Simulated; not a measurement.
# ZrCd4As3, PBE: a self-consistent calculation at fixed positions

Program: an electronic-structure code (development build), plane waves with its own PAW datasets. The cell is a known structure type with other elements put in, then strained and with its atoms displaced. It was generated, and needn't be a real material.

## Input

Lengths are in Å, energies in eV and positions fractional. Keys for the starting density, mixing and convergence are left out.

```yaml
crystal:
  lattice:
    - [2.196111, 3.804825, -0.00097]
    - [-2.193994, 3.803603, -0.001179]
    - [-0.00018, -2.539269, 11.067483]
  atoms:
    - { symbol: Zr, position: [0.518125, 0.502146, 0.500074] }
    - { symbol: Cd, position: [0.061888, 0.080797, 0.306473] }
    - { symbol: Cd, position: [0.929243, 0.950456, 0.712772] }
    - { symbol: Cd, position: [0.316318, 0.262471, 0.904659] }
    - { symbol: Cd, position: [0.753766, 0.703735, 0.075483] }
    - { symbol: As, position: [0.256111, 0.14799, 0.662969] }
    - { symbol: As, position: [0.798565, 0.797369, 0.346322] }
    - { symbol: As, position: [0.023475, 0.008341, 0.009939] }
kpoints:
  mp_grid: { grid: [5, 5, 2], shift: [0.0, 0.0, 0.0] }
magnetization:
  spin_polarized: false
scf:
  occupations: { method: fermi_dirac }
  lower_state_search: "off"
hamiltonian:
  pseudopotentials: { kind: paw }
  xc: pbe
basis:
  ecutwfc: 420
```

## Result

- Free energy: -51768.0316 eV per cell, -6471.0040 eV per atom (its zero depends on the PAW datasets)
- Energy extrapolated to zero smearing: -51767.9624 eV per cell
- Valence electrons: 137
- k-points at the start of the run: 26
- Spin: not polarised

Electrons near each atom are the smooth valence density's integral over a sphere (radii in Å: Zr 1.40, Cd 1.40, As 1.40). The spheres may overlap, only waves up to 11 Å⁻¹ are summed, and the values aren't ionic charges.

| Atom | Electrons |
|---|---|
| Zr 1 | 9.82 |
| Cd 2 | 18.96 |
| Cd 3 | 18.98 |
| Cd 4 | 18.80 |
| Cd 5 | 18.85 |
| As 6 | 14.39 |
| As 7 | 14.32 |
| As 8 | 14.18 |

Long-wave Fourier components of the smooth valence density, as its integral over the cell times exp(-iG·r), in electrons:

| h k l | d, Å | Re | Im |
|---|---|---|---|
| 0 0 1 | 11.067 | 9.37 | 2.30 |
| 0 0 2 | 5.533 | -0.54 | 4.56 |
| 1 1 -1 | 3.780 | 0.63 | 2.47 |
| 1 0 0 | 3.779 | 29.2 | 0.70 |
| 0 1 0 | 3.777 | 36.7 | -2.06 |
| 1 1 0 | 3.708 | -7.88 | -1.43 |
| 1 0 -1 | 3.708 | -17.7 | 7.12 |
| 0 1 -1 | 3.706 | -20.1 | -5.55 |
| 0 0 3 | 3.689 | 48.1 | -8.53 |
| 1 1 -2 | 3.459 | 4.69 | -1.25 |
| 1 0 1 | 3.457 | 24.4 | -7.28 |
| 0 1 1 | 3.456 | 19.8 | 4.89 |
| 1 0 -2 | 3.301 | -31.0 | 3.47 |
| 1 1 1 | 3.300 | -29.9 | 2.29 |

This state isn't known to be the ground state.
